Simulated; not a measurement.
# Er2N2, revPBE: a self-consistent calculation at fixed positions

Program: an electronic-structure code (development build), plane waves with its own PAW datasets. The cell is a known structure type with other elements put in, at an estimated volume. It was generated, and needn't be a real material.

## Input

Lengths are in Å, energies in eV and positions fractional. Keys for the starting density, mixing and convergence are left out.

```yaml
crystal:
  lattice:
    - [2.401446, 2.401446, 4.802892]
    - [4.802892, 2.401446, 2.401446]
    - [2.401446, 4.802892, 2.401446]
  atoms:
    - { symbol: Er, position: [0.0, 0.0, 0.0], spin: 3.0 }
    - { symbol: Er, position: [0.5, 0.5, 0.5], spin: -3.0 }
    - { symbol: "N", position: [0.25, 0.25, 0.25] }
    - { symbol: "N", position: [0.75, 0.75, 0.75] }
kpoints:
  mp_grid: { grid: [6, 6, 6], shift: [0.0, 0.0, 0.0] }
magnetization:
  spin_polarized: true
scf:
  occupations: { method: tetrahedron }
hamiltonian:
  pseudopotentials: { kind: paw }
  xc: revpbe
basis:
  ecutwfc: 420
```

## Result

- Free energy: -24966.9447 eV per cell, -6241.7362 eV per atom (its zero depends on the PAW datasets)
- Valence electrons: 54
- k-points at the start of the run: 112 (the crystal's symmetry wasn't imposed)
- Spin: collinear
- Total spin moment of the cell: about 0.0 μB

Electrons near each atom are the smooth valence density's integral over a sphere (radii in Å: Er 1.40, N 1.02). The spheres may overlap, only waves up to 11 Å⁻¹ are summed, and the values aren't ionic charges. The spin moments are the program's own, from other spheres that don't overlap.

| Atom | Electrons | Spin moment, μB |
|---|---|---|
| Er 1 | 20.11 | 2.84 |
| Er 2 | 20.11 | -2.84 |
| N 3 | 4.87 | 0.00 |
| N 4 | 4.87 | 0.00 |

Long-wave Fourier components of the smooth valence density, as its integral over the cell times exp(-iG·r), in electrons:

| h k l | d, Å | Re | Im |
|---|---|---|---|
| 0 1 1 | 2.773 | 20.8 | 0.00 |
| 2 2 2 | 2.773 | 20.8 | 0.00 |
| 1 0 1 | 2.773 | 20.8 | 0.00 |
| 1 1 0 | 2.773 | 20.8 | 0.00 |
| 1 1 2 | 2.401 | 30.0 | 0.00 |
| 1 2 1 | 2.401 | 30.0 | 0.00 |
| 2 1 1 | 2.401 | 30.0 | 0.00 |
| 1 0 -1 | 1.698 | 19.0 | 0.00 |
| 2 3 3 | 1.698 | 19.0 | 0.00 |
| 0 1 -1 | 1.698 | 19.0 | 0.00 |
| 1 -1 0 | 1.698 | 19.0 | 0.00 |
| 3 2 3 | 1.698 | 19.0 | 0.00 |
| 3 3 2 | 1.698 | 19.0 | 0.00 |
| 1 2 3 | 1.448 | 10.6 | 0.00 |

This state isn't known to be the ground state. An open f shell has many self-consistent states, and a run often ends in a higher one.
